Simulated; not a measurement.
# GaNb4Se8, PBE: a self-consistent calculation at fixed positions

Program: an electronic-structure code (development build), plane waves with its own PAW datasets. The cell is a known structure type with other elements put in, at an estimated volume. It was generated, and needn't be a real material.

## Input

Lengths are in Å, energies in eV and positions fractional. Keys for the starting density, mixing and convergence are left out.

```yaml
crystal:
  lattice:
    - [0.0, 5.148443, 5.148443]
    - [5.148443, 0.0, 5.148443]
    - [5.148443, 5.148443, 0.0]
  atoms:
    - { symbol: Ga, position: [0.0, 0.0, 0.0] }
    - { symbol: Nb, position: [0.6034, 0.6034, 0.6034] }
    - { symbol: Nb, position: [0.1898, 0.6034, 0.6034] }
    - { symbol: Nb, position: [0.6034, 0.6034, 0.1898] }
    - { symbol: Nb, position: [0.6034, 0.1898, 0.6034] }
    - { symbol: Se, position: [0.3678, 0.3678, 0.3678] }
    - { symbol: Se, position: [0.8966, 0.3678, 0.3678] }
    - { symbol: Se, position: [0.3678, 0.3678, 0.8966] }
    - { symbol: Se, position: [0.3678, 0.8966, 0.3678] }
    - { symbol: Se, position: [0.8637, 0.8637, 0.8637] }
    - { symbol: Se, position: [0.4089, 0.8637, 0.8637] }
    - { symbol: Se, position: [0.8637, 0.8637, 0.4089] }
    - { symbol: Se, position: [0.8637, 0.4089, 0.8637] }
kpoints:
  mp_grid: { grid: [3, 3, 3], shift: [0.0, 0.0, 0.0] }
magnetization:
  spin_polarized: false
scf:
  occupations: { method: fermi_dirac, width: 0.1409 }
  lower_state_search: "off"
hamiltonian:
  pseudopotentials: { kind: paw }
  xc: pbe
basis:
  ecutwfc: 420
```

## Result

- Free energy: -65755.0051 eV per cell, -5058.0773 eV per atom (its zero depends on the PAW datasets)
- Energy extrapolated to zero smearing: -65754.8197 eV per cell
- Valence electrons: 193
- k-points at the start of the run: 4
- Spin: not polarised

Electrons near each atom are the smooth valence density's integral over a sphere (radii in Å: Ga 1.40, Nb 1.40, Se 1.40). The spheres may overlap, only waves up to 11 Å⁻¹ are summed, and the values aren't ionic charges.

| Atom | Electrons |
|---|---|
| Ga 1 | 12.18 |
| Nb 2 | 11.56 |
| Nb 3 | 11.56 |
| Nb 4 | 11.56 |
| Nb 5 | 11.56 |
| Se 6 | 15.33 |
| Se 7 | 15.33 |
| Se 8 | 15.33 |
| Se 9 | 15.33 |
| Se 10 | 15.19 |
| Se 11 | 15.19 |
| Se 12 | 15.19 |
| Se 13 | 15.19 |

Long-wave Fourier components of the smooth valence density, as its integral over the cell times exp(-iG·r), in electrons:

| h k l | d, Å | Re | Im |
|---|---|---|---|
| 0 0 1 | 5.945 | -11.7 | 11.1 |
| 0 1 0 | 5.945 | -11.7 | 11.1 |
| 1 0 0 | 5.945 | -11.7 | 11.1 |
| 1 1 1 | 5.945 | -11.7 | -11.1 |
| 0 1 1 | 5.148 | 9.34 | 0.00 |
| 1 0 1 | 5.148 | 9.34 | 0.00 |
| 1 1 0 | 5.148 | 9.34 | 0.00 |
| 0 1 -1 | 3.640 | 13.6 | 0.00 |
| 1 0 -1 | 3.640 | 13.6 | 0.00 |
| 1 1 2 | 3.640 | 13.6 | 0.00 |
| 1 -1 0 | 3.640 | 13.6 | 0.00 |
| 1 2 1 | 3.640 | 13.6 | 0.00 |
| 2 1 1 | 3.640 | 13.6 | 0.00 |
| 0 1 2 | 3.105 | 15.7 | 8.66 |

This state isn't known to be the ground state.
